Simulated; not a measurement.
# Sb2P2O10, PBE: a self-consistent calculation at fixed positions

Program: an electronic-structure code (development build), plane waves with its own PAW datasets. The cell is strained, with displaced atoms. It was generated, and needn't be a real material.

## Input

Lengths are in Å, energies in eV and positions fractional. Keys for the starting density, mixing and convergence are left out.

```yaml
crystal:
  lattice:
    - [3.353926, 4.018139, -0.020508]
    - [3.264376, -3.942434, -0.061886]
    - [3.076344, 0.001661, -6.344777]
  atoms:
    - { symbol: Sb, position: [0.000536, 0.002815, 0.990952] }
    - { symbol: Sb, position: [0.9958, 0.000517, 0.505742] }
    - { symbol: P, position: [0.337444, 0.67647, 0.759084] }
    - { symbol: P, position: [0.675116, 0.342305, 0.254749] }
    - { symbol: O, position: [0.844113, 0.312335, 0.362695] }
    - { symbol: O, position: [0.675295, 0.125644, 0.130574] }
    - { symbol: O, position: [0.113544, 0.677651, 0.642372] }
    - { symbol: O, position: [0.32673, 0.883504, 0.865359] }
    - { symbol: O, position: [0.626069, 0.738022, 0.604179] }
    - { symbol: O, position: [0.255633, 0.38946, 0.897074] }
    - { symbol: O, position: [0.376526, 0.266373, 0.39836] }
    - { symbol: O, position: [0.753647, 0.63718, 0.091299] }
    - { symbol: O, position: [0.916855, 0.08577, 0.749653] }
    - { symbol: O, position: [0.104762, 0.898939, 0.257161] }
kpoints:
  mp_grid: { grid: [4, 4, 3], shift: [0.5, 0.0, 0.0] }
magnetization:
  spin_polarized: false
scf:
  occupations: { method: fermi_dirac }
  lower_state_search: "off"
hamiltonian:
  pseudopotentials: { kind: paw }
  xc: pbe
basis:
  ecutwfc: 420
```

## Result

- Free energy: -20150.6479 eV per cell, -1439.3320 eV per atom (its zero depends on the PAW datasets)
- Energy extrapolated to zero smearing: -20150.6479 eV per cell
- Valence electrons: 100
- k-points at the start of the run: 24
- Spin: not polarised

Electrons near each atom are the smooth valence density's integral over a sphere (radii in Å: Sb 1.40, P 1.39, O 0.95). The spheres may overlap, only waves up to 11 Å⁻¹ are summed, and the values aren't ionic charges.

| Atom | Electrons |
|---|---|
| Sb 1 | 14.18 |
| Sb 2 | 14.13 |
| P 3 | 10.74 |
| P 4 | 11.11 |
| O 5 | 6.21 |
| O 6 | 5.88 |
| O 7 | 5.91 |
| O 8 | 6.04 |
| O 9 | 6.01 |
| O 10 | 6.12 |
| O 11 | 6.00 |
| O 12 | 6.06 |
| O 13 | 5.93 |
| O 14 | 5.72 |

Long-wave Fourier components of the smooth valence density, as the integral over the cell of the density times exp(-iG·r), in electrons:

| h k l | d, Å | Re | Im |
|---|---|---|---|
| 0 0 1 | 6.306 | 0.44 | 1.76 |
| 1 0 0 | 4.807 | 23.3 | 0.82 |
| 1 0 1 | 4.721 | 11.8 | 1.20 |
| 0 1 0 | 4.693 | 23.5 | 0.67 |
| 0 1 1 | 4.655 | -11.8 | 1.59 |
| 1 -1 0 | 3.979 | 17.8 | -0.86 |
| 1 -1 -1 | 3.382 | 14.5 | -1.15 |
| 1 -1 1 | 3.349 | -15.7 | 2.81 |
| 1 1 1 | 3.308 | -0.86 | -0.64 |
| 1 0 -1 | 3.297 | -12.7 | -2.26 |
| 0 1 -1 | 3.245 | 13.2 | -0.27 |
| 1 0 2 | 3.215 | 26.3 | 0.77 |
| 0 1 2 | 3.208 | 26.2 | -0.42 |
| 0 0 2 | 3.153 | 8.21 | 1.34 |

This state isn't known to be the ground state.
